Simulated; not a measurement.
# Ag2Ga2Se4, a composed functional: a self-consistent calculation at fixed positions

Program: an electronic-structure code (development build), plane waves with its own PAW datasets. The cell is a slab in vacuum. It was generated, and needn't be a real material.

## Input

Lengths are in Å, energies in eV and positions fractional. Keys for the starting density, mixing and convergence are left out.

```yaml
crystal:
  lattice:
    - [6.387377, 0.0, 0.0]
    - [3.030796, -6.144206, 0.0]
    - [0.0, 0.0, 12.650687]
  atoms:
    - { symbol: Ag, position: [0.939196, 0.070859, 0.076091] }
    - { symbol: Ag, position: [0.703019, 0.663346, 0.192396] }
    - { symbol: Ga, position: [0.313018, 0.355741, 0.292724] }
    - { symbol: Ga, position: [0.073107, 0.918654, 0.364348] }
    - { symbol: Se, position: [0.240846, 0.026672, 0.22645] }
    - { symbol: Se, position: [0.539936, 0.399305, 0.157186] }
    - { symbol: Se, position: [0.841869, 0.772193, 0.025175] }
    - { symbol: Se, position: [0.984659, 0.624316, 0.353164] }
kpoints:
  mp_grid: { grid: [3, 3, 1], shift: [0.5, 0.0, 0.0] }
magnetization:
  spin_polarized: false
scf:
  occupations: { method: methfessel_paxton, width: 0.0231 }
  lower_state_search: "off"
hamiltonian:
  pseudopotentials: { kind: paw }
  xc: { exchange: r2scan, correlation: pbe }
basis:
  ecutwfc: 500
```

## Result

- Free energy: -44694.8615 eV per cell, -5586.8577 eV per atom (its zero depends on the PAW datasets)
- Energy extrapolated to zero smearing: -44694.8618 eV per cell
- Valence electrons: 128
- k-points at the start of the run: 5
- Spin: not polarised

Electrons near each atom are the smooth valence density's integral over a sphere (radii in Å: Ag 1.40, Ga 1.40, Se 1.40). The spheres may overlap, only waves up to 11 Å⁻¹ are summed, and the values aren't ionic charges.

| Atom | Electrons |
|---|---|
| Ag 1 | 17.97 |
| Ag 2 | 18.06 |
| Ga 3 | 12.02 |
| Ga 4 | 11.90 |
| Se 5 | 15.04 |
| Se 6 | 15.04 |
| Se 7 | 14.92 |
| Se 8 | 15.19 |

Long-wave Fourier components of the smooth valence density, as its integral over the cell times exp(-iG·r), in electrons:

| h k l | d, Å | Re | Im |
|---|---|---|---|
| 0 0 1 | 12.651 | 28.4 | -90.8 |
| 0 0 2 | 6.325 | -24.3 | -16.1 |
| 0 1 0 | 6.144 | 3.77 | 17.5 |
| 1 0 0 | 5.728 | 25.5 | 9.45 |
| 1 1 0 | 5.606 | 1.17 | 6.59 |
| 0 1 1 | 5.527 | 15.8 | 4.30 |
| 0 1 -1 | 5.527 | 2.97 | -3.51 |
| 1 0 1 | 5.218 | -6.05 | 19.8 |
| 1 0 -1 | 5.218 | 2.13 | 35.2 |
| 1 1 1 | 5.125 | 4.70 | -2.94 |
| 1 1 -1 | 5.125 | 10.6 | -3.86 |
| 0 1 2 | 4.407 | 4.28 | 4.05 |
| 0 1 -2 | 4.407 | 24.7 | 11.8 |
| 1 0 2 | 4.246 | 46.5 | 42.7 |

This state isn't known to be the ground state.
